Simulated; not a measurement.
# Pt2Ga, HSE06 with spin-orbit coupling: a self-consistent calculation at fixed positions

Program: an electronic-structure code (development build), plane waves with its own PAW datasets. The cell is a known structure type with other elements put in, at an estimated volume. It was generated, and needn't be a real material.

## Input

Lengths are in Å, energies in eV and positions fractional. Keys for the starting density, mixing and convergence are left out.

```yaml
crystal:
  lattice:
    - [0.0, 2.796422, 2.796422]
    - [2.796422, 0.0, 2.796422]
    - [2.796422, 2.796422, 0.0]
  atoms:
    - { symbol: Pt, position: [0.25, 0.25, 0.25] }
    - { symbol: Pt, position: [0.75, 0.75, 0.75] }
    - { symbol: Ga, position: [0.0, 0.0, 0.0] }
kpoints:
  mp_grid: { grid: [3, 3, 3], shift: [0, 0, 0] }
magnetization:
  noncollinear: true
  spin_orbit: true
scf:
  occupations: { method: methfessel_paxton, width: 0.2694 }
hamiltonian:
  pseudopotentials: { kind: paw_fr }
  xc: hse06
basis:
  ecutwfc: 420
```

## Result

The hybrid ran on the mesh above. Its free energy and density were then corrected to a 6×6×6 mesh, by adding the change that a PBE run showed between the two meshes.

- Free energy: -28858.0658 eV per cell, -9619.3553 eV per atom (its zero depends on the PAW datasets)
- Valence electrons: 49
- k-points at the start of the run: 4
- Spin: spinor wavefunctions, with every site's spin moment under 0.01 μB

Electrons near each atom are the smooth valence density's integral over a sphere (radii in Å: Pt 1.40, Ga 1.40). The spheres may overlap, only waves up to 11 Å⁻¹ are summed, and the values aren't ionic charges.

| Atom | Electrons |
|---|---|
| Pt 1 | 17.31 |
| Pt 2 | 17.31 |
| Ga 3 | 13.18 |

Long-wave Fourier components of the smooth valence density, as its integral over the cell times exp(-iG·r), in electrons:

| h k l | d, Å | Re | Im |
|---|---|---|---|
| 0 0 1 | 3.229 | 9.40 | 0.00 |
| 0 1 0 | 3.229 | 9.40 | 0.00 |
| 1 0 0 | 3.229 | 9.40 | 0.00 |
| 1 1 1 | 3.229 | 9.40 | 0.00 |
| 0 1 1 | 2.796 | -11.5 | 0.00 |
| 1 0 1 | 2.796 | -11.5 | 0.00 |
| 1 1 0 | 2.796 | -11.5 | 0.00 |
| 1 2 1 | 1.977 | 19.3 | 0.00 |
| 2 1 1 | 1.977 | 19.3 | 0.00 |
| 0 1 -1 | 1.977 | 19.3 | 0.00 |
| 1 0 -1 | 1.977 | 19.3 | 0.00 |
| 1 1 2 | 1.977 | 19.3 | 0.00 |
| 1 -1 0 | 1.977 | 19.3 | 0.00 |
| 0 1 2 | 1.686 | 5.95 | 0.00 |

This state isn't known to be the ground state.
